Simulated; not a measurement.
# O8Rb4Li2V2, PBE: a self-consistent calculation at fixed positions

Program: an electronic-structure code (development build), plane waves with its own PAW datasets. The cell matches entry 1536669 of the Crystallography Open Database, at 1.035 times its volume per atom.

## Input

Lengths are in Å, energies in eV and positions fractional. Keys for the starting density, mixing and convergence are left out.

```yaml
crystal:
  lattice:
    - [5.947418, 0.0, 0.0]
    - [2.973709, -5.918586, 0.0]
    - [0.0, 0.0, -8.025321]
  atoms:
    - { symbol: O, position: [0.1191, 0.2896, 0.7183] }
    - { symbol: O, position: [0.8809, 0.7104, 0.2183] }
    - { symbol: O, position: [0.5913, 0.2896, 0.7183] }
    - { symbol: O, position: [0.4087, 0.7104, 0.2183] }
    - { symbol: Rb, position: [0.395, 0.21, 0.0512] }
    - { symbol: Rb, position: [0.605, 0.79, 0.5512] }
    - { symbol: O, position: [0.366, 0.268, 0.4113] }
    - { symbol: O, position: [0.634, 0.732, 0.9113] }
    - { symbol: Li, position: [0.8011, 0.3978, 0.8284] }
    - { symbol: Li, position: [0.1989, 0.6022, 0.3284] }
    - { symbol: O, position: [0.165, 0.67, 0.5764] }
    - { symbol: O, position: [0.835, 0.33, 0.0764] }
    - { symbol: Rb, position: [0.9383, 0.1234, 0.4068] }
    - { symbol: Rb, position: [0.0617, 0.8766, 0.9068] }
    - { symbol: V, position: [0.3095, 0.381, 0.6106] }
    - { symbol: V, position: [0.6905, 0.619, 0.1106] }
kpoints:
  mp_grid: { grid: [4, 3, 3], shift: [0.0, 0.0, 0.5] }
magnetization:
  spin_polarized: false
scf:
  occupations: { method: fermi_dirac }
  lower_state_search: "off"
hamiltonian:
  pseudopotentials: { kind: paw }
  xc: pbe
basis:
  ecutwfc: 420
```

## Result

- Free energy: -23859.3990 eV per cell, -1491.2124 eV per atom (its zero depends on the PAW datasets)
- Energy extrapolated to zero smearing: -23859.3990 eV per cell
- Valence electrons: 116
- k-points at the start of the run: 14
- Spin: not polarised

Electrons near each atom are the smooth valence density's integral over a sphere (radii in Å: O 0.95, Rb 1.40, Li 1.40, V 1.40). The spheres may overlap, only waves up to 11 Å⁻¹ are summed, and the values aren't ionic charges.

| Atom | Electrons |
|---|---|
| O 1 | 5.68 |
| O 2 | 5.68 |
| O 3 | 5.68 |
| O 4 | 5.68 |
| Rb 5 | 7.46 |
| Rb 6 | 7.46 |
| O 7 | 5.67 |
| O 8 | 5.67 |
| Li 9 | 3.61 |
| Li 10 | 3.61 |
| O 11 | 5.69 |
| O 12 | 5.69 |
| Rb 13 | 7.46 |
| Rb 14 | 7.46 |
| V 15 | 14.61 |
| V 16 | 14.61 |

Long-wave Fourier components of the smooth valence density, as its integral over the cell times exp(-iG·r), in electrons:

| h k l | d, Å | Re | Im |
|---|---|---|---|
| 0 1 0 | 5.919 | -19.2 | 0.00 |
| 1 0 0 | 5.314 | -7.54 | 0.00 |
| 1 1 0 | 5.314 | -7.54 | 0.00 |
| 0 1 1 | 4.763 | 13.5 | 10.3 |
| 0 1 -1 | 4.763 | -13.5 | 10.3 |
| 1 0 1 | 4.431 | 9.94 | 21.1 |
| 1 0 -1 | 4.431 | -9.94 | 21.1 |
| 1 1 1 | 4.431 | -9.94 | -21.1 |
| 1 1 -1 | 4.431 | 9.94 | -21.1 |
| 0 0 2 | 4.013 | 5.66 | -19.1 |
| 0 1 2 | 3.321 | 5.19 | 19.5 |
| 0 1 -2 | 3.321 | 5.19 | -19.5 |
| 1 2 0 | 3.288 | 19.5 | 0.00 |
| 1 -1 0 | 3.288 | 19.5 | 0.00 |

This state isn't known to be the ground state.
